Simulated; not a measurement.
# Hg2In4S8, a composed functional: a self-consistent calculation at fixed positions

Program: an electronic-structure code (development build), plane waves with its own PAW datasets. The cell is a crystal's, with a point defect. It was generated, and needn't be a real material. It carries a charge of -1 e.

## Input

Lengths are in Å, energies in eV and positions fractional. Keys for the starting density, mixing and convergence are left out.

```yaml
crystal:
  lattice:
    - [0.076569, 5.363036, 5.203199]
    - [5.40881, -0.007746, 5.287513]
    - [5.425805, 5.464345, -0.024741]
  atoms:
    - { symbol: Hg, position: [0.991537, 0.996327, 0.004803] }
    - { symbol: Hg, position: [0.24665, 0.233306, 0.240102] }
    - { symbol: In, position: [0.593851, 0.628136, 0.673264] }
    - { symbol: S, position: [0.109389, 0.595571, 0.641885] }
    - { symbol: In, position: [0.615243, 0.616727, 0.142432] }
    - { symbol: In, position: [0.67507, 0.115062, 0.61528] }
    - { symbol: S, position: [0.373543, 0.441422, 0.359601] }
    - { symbol: S, position: [0.430085, 0.875931, 0.841069] }
    - { symbol: S, position: [0.333574, 0.407047, 0.878499] }
    - { symbol: S, position: [0.853961, 0.437404, 0.869379] }
    - { symbol: S, position: [0.799005, 0.433309, 0.388539] }
    - { symbol: In, position: [0.828337, 0.879686, 0.886902] }
    - { symbol: S, position: [0.380243, 0.828346, 0.419984] }
    - { symbol: S, position: [0.912837, 0.87967, 0.391683] }
kpoints:
  mp_grid: { grid: [3, 3, 3], shift: [0.5, 0.5, 0.5] }
magnetization:
  spin_polarized: false
scf:
  occupations: { method: fermi_dirac }
  lower_state_search: "off"
hamiltonian:
  pseudopotentials: { kind: paw }
  xc: { exchange: { b88: 0.84, rpw86: 0.16 }, correlation: lyp }
total_charge: -1
basis:
  ecutwfc: 420
```

## Result

- Free energy: -57419.9592 eV per cell, -4101.4257 eV per atom (its zero depends on the PAW datasets)
- Energy extrapolated to zero smearing: -57419.8920 eV per cell
- Valence electrons: 141
- k-points at the start of the run: 14
- Spin: not polarised

Electrons near each atom are the smooth valence density's integral over a sphere (radii in Å: Hg 1.40, In 1.40, S 1.32). The spheres may overlap, only waves up to 11 Å⁻¹ are summed, and the values aren't ionic charges.

| Atom | Electrons |
|---|---|
| Hg 1 | 18.77 |
| Hg 2 | 18.68 |
| In 3 | 11.68 |
| S 4 | 5.32 |
| In 5 | 12.04 |
| In 6 | 11.78 |
| S 7 | 5.51 |
| S 8 | 5.55 |
| S 9 | 5.47 |
| S 10 | 5.52 |
| S 11 | 5.52 |
| In 12 | 11.94 |
| S 13 | 5.39 |
| S 14 | 5.40 |

Long-wave Fourier components of the smooth valence density, as the integral over the cell of the density times exp(-iG·r), in electrons:

| h k l | d, Å | Re | Im |
|---|---|---|---|
| 0 0 1 | 6.231 | 12.1 | 0.07 |
| 0 1 0 | 6.208 | 7.69 | 4.27 |
| 1 1 1 | 6.193 | -6.70 | 6.41 |
| 1 0 0 | 6.077 | -0.90 | 11.3 |
| 1 0 1 | 5.416 | -4.62 | -0.42 |
| 0 1 1 | 5.378 | -3.01 | 9.36 |
| 1 1 0 | 5.257 | 3.46 | -1.34 |
| 1 1 2 | 3.850 | 19.2 | 7.28 |
| 0 1 -1 | 3.812 | 29.1 | 0.10 |
| 1 -1 0 | 3.783 | 41.4 | 7.92 |
| 1 2 1 | 3.781 | 19.0 | 7.79 |
| 1 0 -1 | 3.738 | 38.8 | 2.99 |
| 2 1 1 | 3.734 | 28.9 | -5.45 |
| 1 0 2 | 3.286 | 25.3 | 26.1 |

This state isn't known to be the ground state.
